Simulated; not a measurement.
# Ir2Mo2, a composed functional: a self-consistent calculation at fixed positions

Program: an electronic-structure code (development build), plane waves with its own PAW datasets. The cell is strained, with displaced atoms. It was generated, and needn't be a real material.

## Input

Lengths are in Å, energies in eV and positions fractional. Keys for the starting density, mixing and convergence are left out.

```yaml
crystal:
  lattice:
    - [4.47791, -0.02065, -0.025289]
    - [-0.012831, 2.763341, -0.008632]
    - [-0.02743, -0.015068, 4.87207]
  atoms:
    - { symbol: Ir, position: [0.25937, 0.522644, 0.658414], spin: 1.0 }
    - { symbol: Ir, position: [0.756009, 0.474833, 0.359259], spin: 1.0 }
    - { symbol: Mo, position: [0.241588, 0.989453, 0.14971], spin: 2.0 }
    - { symbol: Mo, position: [0.741338, 0.005331, 0.848033], spin: 2.0 }
kpoints:
  mp_grid: { grid: [4, 6, 4], shift: [0, 0, 0] }
magnetization:
  spin_polarized: true
scf:
  occupations: { method: cold, width: 0.0334 }
hamiltonian:
  pseudopotentials: { kind: paw }
  xc:
    exchange: pbe
    correlation: pbe
    exx: { coeff: 0.37, omega: 0.204 }
basis:
  ecutwfc: 420
```

## Result

- Free energy: -33794.1288 eV per cell, -8448.5322 eV per atom (its zero depends on the PAW datasets)
- Energy extrapolated to zero smearing: -33794.1289 eV per cell
- Valence electrons: 62
- k-points at the start of the run: 52
- Spin: collinear, with every site's spin moment under 0.01 μB

Electrons near each atom are the smooth valence density's integral over a sphere (radii in Å: Ir 1.40, Mo 1.40). The spheres may overlap, only waves up to 11 Å⁻¹ are summed, and the values aren't ionic charges.

| Atom | Electrons |
|---|---|
| Ir 1 | 16.23 |
| Ir 2 | 16.20 |
| Mo 3 | 12.75 |
| Mo 4 | 12.80 |

Long-wave Fourier components of the smooth valence density, as its integral over the cell times exp(-iG·r), in electrons:

| h k l | d, Å | Re | Im |
|---|---|---|---|
| 0 0 1 | 4.872 | -3.40 | 0.99 |
| 1 0 0 | 4.478 | -0.30 | 0.02 |
| 1 0 -1 | 3.315 | -3.79 | 0.51 |
| 1 0 1 | 3.278 | 3.93 | -2.67 |
| 0 1 0 | 2.763 | -4.09 | 0.09 |
| 0 0 2 | 2.436 | -8.44 | 0.48 |
| 0 1 -1 | 2.410 | 17.0 | 0.73 |
| 0 1 1 | 2.397 | 14.1 | -0.15 |
| 1 -1 0 | 2.361 | -2.65 | 0.11 |
| 1 1 0 | 2.342 | 2.91 | -0.05 |
| 2 0 0 | 2.239 | -23.8 | 0.21 |
| 1 0 -2 | 2.150 | 21.4 | 1.13 |
| 1 0 2 | 2.130 | -20.8 | 1.28 |
| 1 -1 -1 | 2.125 | 18.4 | 0.22 |

This state isn't known to be the ground state.
